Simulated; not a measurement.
# Pt7La4, PBE: a self-consistent calculation at fixed positions

Program: an electronic-structure code (development build), plane waves with its own PAW datasets. The cell is a crystal's, with a point defect. It was generated, and needn't be a real material.

## Input

Lengths are in Å, energies in eV and positions fractional. Keys for the starting density, mixing and convergence are left out.

```yaml
crystal:
  lattice:
    - [-3.848259, -0.036598, 3.822812]
    - [4.000207, -0.003445, 3.97476]
    - [0.033153, 7.698139, -0.040043]
  atoms:
    - { symbol: Pt, position: [0.999195, 0.241675, 0.609117] }
    - { symbol: Pt, position: [0.507776, 0.731812, 0.146286] }
    - { symbol: Pt, position: [0.241095, 0.498495, 0.874443] }
    - { symbol: Pt, position: [0.253324, 0.982842, 0.376898] }
    - { symbol: Pt, position: [0.751078, 0.497135, 0.87191] }
    - { symbol: Pt, position: [0.992411, 0.750472, 0.632836] }
    - { symbol: Pt, position: [0.512843, 0.259968, 0.123428] }
    - { symbol: La, position: [0.994052, 0.002395, 0.990962] }
    - { symbol: La, position: [0.502455, 0.484776, 0.504173] }
    - { symbol: La, position: [0.997577, 0.495594, 0.264077] }
    - { symbol: La, position: [0.495229, 0.014053, 0.75709] }
kpoints:
  mp_grid: { grid: [4, 3, 3], shift: [0.5, 0.0, 0.0] }
magnetization:
  spin_polarized: false
scf:
  occupations: { method: fermi_dirac }
  lower_state_search: "off"
hamiltonian:
  pseudopotentials: { kind: paw }
  xc: pbe
basis:
  ecutwfc: 420
```

## Result

- Free energy: -112671.5161 eV per cell, -10242.8651 eV per atom (its zero depends on the PAW datasets)
- Energy extrapolated to zero smearing: -112671.4044 eV per cell
- Valence electrons: 170
- k-points at the start of the run: 18
- Spin: not polarised

Electrons near each atom are the smooth valence density's integral over a sphere (radii in Å: Pt 1.40, La 1.40). The spheres may overlap, only waves up to 11 Å⁻¹ are summed, and the values aren't ionic charges.

| Atom | Electrons |
|---|---|
| Pt 1 | 17.03 |
| Pt 2 | 16.99 |
| Pt 3 | 17.07 |
| Pt 4 | 16.97 |
| Pt 5 | 17.10 |
| Pt 6 | 17.04 |
| Pt 7 | 17.02 |
| La 8 | 8.29 |
| La 9 | 8.32 |
| La 10 | 8.31 |
| La 11 | 8.31 |

Long-wave Fourier components of the smooth valence density, as its integral over the cell times exp(-iG·r), in electrons:

| h k l | d, Å | Re | Im |
|---|---|---|---|
| 0 0 1 | 7.698 | 8.79 | 10.9 |
| 0 1 0 | 5.639 | -17.4 | -0.62 |
| 1 0 0 | 5.424 | 0.66 | -12.1 |
| 0 1 -1 | 4.552 | -19.7 | 13.4 |
| 0 1 1 | 4.546 | -16.5 | -15.4 |
| 1 0 -1 | 4.462 | -17.0 | -17.7 |
| 1 0 1 | 4.406 | -34.9 | 39.2 |
| 1 -1 0 | 3.922 | 0.57 | -14.2 |
| 1 1 0 | 3.896 | 3.35 | -12.5 |
| 0 0 2 | 3.849 | -2.14 | -10.3 |
| 1 -1 -1 | 3.507 | 6.19 | 6.56 |
| 1 1 -1 | 3.491 | 12.0 | 13.7 |
| 1 -1 1 | 3.482 | -4.41 | 7.28 |
| 1 1 1 | 3.462 | -10.9 | 8.47 |

This state isn't known to be the ground state.
